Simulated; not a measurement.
# F6NaMnCs2, r2SCAN +U: a self-consistent calculation at fixed positions

Program: an electronic-structure code (development build), plane waves with its own PAW datasets. The cell matches entry 1535062 of the Crystallography Open Database, at 0.982 times its volume per atom.

## Input

Lengths are in Å, energies in eV and positions fractional. Keys for the starting density, mixing and convergence are left out.

```yaml
crystal:
  lattice:
    - [0.0, 4.355042, 4.355042]
    - [4.355042, 0.0, 4.355042]
    - [4.355042, 4.355042, 0.0]
  atoms:
    - { symbol: F, position: [0.785, 0.215, 0.215] }
    - { symbol: F, position: [0.215, 0.785, 0.215] }
    - { symbol: F, position: [0.215, 0.785, 0.785] }
    - { symbol: F, position: [0.785, 0.215, 0.785] }
    - { symbol: F, position: [0.215, 0.215, 0.785] }
    - { symbol: F, position: [0.785, 0.785, 0.215] }
    - { symbol: Na, position: [0.5, 0.5, 0.5] }
    - { symbol: Mn, position: [0.0, 0.0, 0.0] }
    - { symbol: Cs, position: [0.25, 0.25, 0.25] }
    - { symbol: Cs, position: [0.75, 0.75, 0.75] }
kpoints:
  mp_grid: { grid: [4, 4, 4], shift: [0.0, 0.0, 0.0] }
magnetization:
  spin_polarized: false
scf:
  occupations: { method: fermi_dirac, width: 0.025 }
  lower_state_search: "off"
hamiltonian:
  pseudopotentials: { kind: paw }
  xc: r2scan
  hubbard:
    projectors: all-electron-ortho-atomic
    sites: [{ species: Mn, l: d, u_eff: 3.64 }]
basis:
  ecutwfc: 500
```

## Result

- Free energy: -21629.6195 eV per cell, -2162.9619 eV per atom (its zero depends on the PAW datasets)
- Energy extrapolated to zero smearing: -21629.5775 eV per cell
- Valence electrons: 84
- k-points at the start of the run: 8
- Spin: not polarised

Electrons near each atom are the smooth valence density's integral over a sphere (radii in Å: F 0.96, Na 1.40, Mn 1.40, Cs 1.40). The spheres may overlap, only waves up to 11 Å⁻¹ are summed, and the values aren't ionic charges.

| Atom | Electrons |
|---|---|
| F 1 | 6.75 |
| F 2 | 6.75 |
| F 3 | 6.75 |
| F 4 | 6.75 |
| F 5 | 6.75 |
| F 6 | 6.75 |
| Na 7 | 8.19 |
| Mn 8 | 15.85 |
| Cs 9 | 6.71 |
| Cs 10 | 6.71 |

Eigenvalues of the Hubbard occupation matrices (for one spin):

- Mn 8 3d: 0.19 0.19 0.73 0.73 0.73

Long-wave Fourier components of the smooth valence density, as its integral over the cell times exp(-iG·r), in electrons:

| h k l | d, Å | Re | Im |
|---|---|---|---|
| 0 0 1 | 5.029 | 13.5 | 0.00 |
| 0 1 0 | 5.029 | 13.5 | 0.00 |
| 1 0 0 | 5.029 | 13.5 | 0.00 |
| 1 1 1 | 5.029 | 13.5 | 0.00 |
| 0 1 1 | 4.355 | 23.1 | 0.00 |
| 1 0 1 | 4.355 | 23.1 | 0.00 |
| 1 1 0 | 4.355 | 23.1 | 0.00 |
| 0 1 -1 | 3.079 | 14.3 | 0.00 |
| 1 0 -1 | 3.079 | 14.3 | 0.00 |
| 1 1 2 | 3.079 | 14.3 | 0.00 |
| 1 2 1 | 3.079 | 14.3 | 0.00 |
| 1 -1 0 | 3.079 | 14.3 | 0.00 |
| 2 1 1 | 3.079 | 14.3 | 0.00 |
| 0 1 2 | 2.626 | 1.29 | 0.00 |

A later search on this cell and these settings reached a state 167 meV per atom lower, so the state above isn't the ground state.
